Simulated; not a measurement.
# AsH3, PBE: a self-consistent calculation at fixed positions

Program: an electronic-structure code (development build), plane waves with its own PAW datasets. The system is an isolated atom, molecule or cluster in a periodic box.

## Input

Lengths are in Å, energies in eV and positions fractional. Keys for the starting density, mixing and convergence are left out.

```yaml
crystal:
  lattice:
    - [10.676976, 0.0, 0.0]
    - [0.0, 10.561961, 0.0]
    - [0.0, 0.0, 9.526322]
  atoms:
    - { symbol: As, position: [0.494674765, 0.533918106, 0.554327846] }
    - { symbol: H, position: [0.529246321, 0.401972363, 0.530258351] }
    - { symbol: H, position: [0.397642208, 0.5469846, 0.445672154] }
    - { symbol: H, position: [0.602357792, 0.598027637, 0.475887173] }
kpoints:
  mp_grid: { grid: [1, 1, 1], shift: [0.0, 0.0, 0.0] }
magnetization:
  spin_polarized: false
scf:
  occupations: { method: fermi_dirac }
  lower_state_search: "off"
hamiltonian:
  pseudopotentials: { kind: paw }
  xc: pbe
basis:
  ecutwfc: 420
```

## Result

- Free energy: -4903.1855 eV per cell, -1225.7964 eV per atom (its zero depends on the PAW datasets)
- Energy extrapolated to zero smearing: -4903.1855 eV per cell
- Valence electrons: 18
- k-points at the start of the run: 1
- Spin: not polarised

Electrons near each atom are the smooth valence density's integral over a sphere (radii in Å: As 1.40, H 0.66). The spheres may overlap, only waves up to 11 Å⁻¹ are summed, and the values aren't ionic charges.

| Atom | Electrons |
|---|---|
| As 1 | 14.57 |
| H 2 | 0.74 |
| H 3 | 0.73 |
| H 4 | 0.69 |

Long-wave Fourier components of the smooth valence density, as its integral over the cell times exp(-iG·r), in electrons:

| h k l | d, Å | Re | Im |
|---|---|---|---|
| 1 0 0 | 10.677 | -16.9 | -0.31 |
| 0 1 0 | 10.562 | -16.6 | 3.35 |
| 0 0 1 | 9.526 | -16.2 | 4.53 |
| 1 1 0 | 7.509 | 15.7 | -2.68 |
| 1 -1 0 | 7.509 | 15.6 | 3.48 |
| 1 0 1 | 7.108 | 15.3 | -4.21 |
| 1 0 -1 | 7.108 | 15.2 | 4.69 |
| 0 1 1 | 7.074 | 14.2 | -7.25 |
| 0 1 -1 | 7.074 | 15.7 | 1.27 |
| 1 1 1 | 5.897 | -13.4 | 6.67 |
| 1 1 -1 | 5.897 | -14.9 | -1.81 |
| 1 -1 1 | 5.897 | -14.9 | 1.06 |
| 1 -1 -1 | 5.897 | -13.3 | -7.21 |
| 2 0 0 | 5.338 | 14.3 | 0.57 |

This state isn't known to be the ground state.
